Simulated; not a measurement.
# MnGa8N9, PBE: a self-consistent calculation at fixed positions

Program: an electronic-structure code (development build), plane waves with its own PAW datasets. The cell is a slab in vacuum. It was generated, and needn't be a real material.

## Input

Lengths are in Å, energies in eV and positions fractional. Keys for the starting density, mixing and convergence are left out.

```yaml
crystal:
  lattice:
    - [9.65775339, 0.0, 0.0]
    - [-4.82887669, 8.36385978, 0.0]
    - [0.0, 0.0, 12.0]
  atoms:
    - { symbol: Mn, position: [0.0, 0.0, 0.5] }
    - { symbol: Ga, position: [0.0, 0.333333333, 0.5] }
    - { symbol: Ga, position: [0.0, 0.666666667, 0.5] }
    - { symbol: Ga, position: [0.333333333, 0.0, 0.5] }
    - { symbol: Ga, position: [0.333333333, 0.333333333, 0.5] }
    - { symbol: Ga, position: [0.333333333, 0.666666667, 0.5] }
    - { symbol: Ga, position: [0.666666667, 0.0, 0.5] }
    - { symbol: Ga, position: [0.666666667, 0.333333333, 0.5] }
    - { symbol: Ga, position: [0.666666667, 0.666666667, 0.5] }
    - { symbol: "N", position: [0.111111111, 0.222222222, 0.5] }
    - { symbol: "N", position: [0.111111111, 0.555555556, 0.5] }
    - { symbol: "N", position: [0.111111111, 0.888888889, 0.5] }
    - { symbol: "N", position: [0.444444444, 0.222222222, 0.5] }
    - { symbol: "N", position: [0.444444444, 0.555555556, 0.5] }
    - { symbol: "N", position: [0.444444444, 0.888888889, 0.5] }
    - { symbol: "N", position: [0.777777778, 0.222222222, 0.5] }
    - { symbol: "N", position: [0.777777778, 0.555555556, 0.5] }
    - { symbol: "N", position: [0.777777778, 0.888888889, 0.5] }
kpoints:
  mp_grid: { grid: [2, 2, 1], shift: [0.0, 0.0, 0.0] }
magnetization:
  spin_polarized: true
  initial_magnetization: 5.0
scf:
  occupations: { method: fermi_dirac, width: 0.0215 }
hamiltonian:
  pseudopotentials: { kind: paw }
  xc: pbe
basis:
  ecutwfc: 420
total_charge: -1
```

## Result

- Free energy: -37618.9534 eV per cell, -2089.9419 eV per atom (its zero depends on the PAW datasets)
- Energy extrapolated to zero smearing: -37618.9504 eV per cell
- Valence electrons: 165
- k-points at the start of the run: 4 (the crystal's symmetry wasn't imposed)
- Spin: collinear
- Total spin moment of the cell: about 4.5 μB

Electrons near each atom are the smooth valence density's integral over a sphere (radii in Å: Mn 1.40, Ga 1.40, N 1.02). The spheres may overlap, only waves up to 11 Å⁻¹ are summed, and the values aren't ionic charges. The spin moments are the program's own, from other spheres that don't overlap.

| Atom | Electrons | Spin moment, μB |
|---|---|---|
| Mn 1 | 15.16 | 3.09 |
| Ga 2 | 12.94 | 0.01 |
| Ga 3 | 12.94 | 0.01 |
| Ga 4 | 12.94 | 0.01 |
| Ga 5 | 12.94 | 0.01 |
| Ga 6 | 12.94 | 0.00 |
| Ga 7 | 12.94 | 0.01 |
| Ga 8 | 12.95 | 0.00 |
| Ga 9 | 12.94 | 0.01 |
| N 10 | 5.00 | 0.01 |
| N 11 | 5.00 | 0.02 |
| N 12 | 5.00 | 0.01 |
| N 13 | 5.00 | 0.00 |
| N 14 | 5.00 | 0.02 |
| N 15 | 5.00 | 0.02 |
| N 16 | 5.00 | 0.00 |
| N 17 | 5.00 | 0.00 |
| N 18 | 5.00 | 0.01 |

Long-wave Fourier components of the smooth valence density, as its integral over the cell times exp(-iG·r), in electrons:

| h k l | d, Å | Re | Im |
|---|---|---|---|
| 0 0 1 | 12.000 | -160 | 0.00 |
| 1 0 0 | 8.364 | 1.98 | -0.02 |
| 0 1 0 | 8.364 | 1.98 | 0.02 |
| 1 -1 0 | 8.364 | 1.98 | 0.02 |
| 1 0 1 | 6.862 | -1.92 | 0.02 |
| 1 0 -1 | 6.862 | -1.92 | 0.02 |
| 0 1 1 | 6.862 | -1.92 | -0.02 |
| 0 1 -1 | 6.862 | -1.92 | -0.02 |
| 1 -1 1 | 6.862 | -1.92 | -0.02 |
| 1 -1 -1 | 6.862 | -1.92 | -0.02 |
| 0 0 2 | 6.000 | 148 | 0.00 |
| 1 0 2 | 4.875 | 1.75 | -0.01 |
| 1 0 -2 | 4.875 | 1.75 | -0.01 |
| 0 1 2 | 4.875 | 1.75 | 0.01 |

This state isn't known to be the ground state.
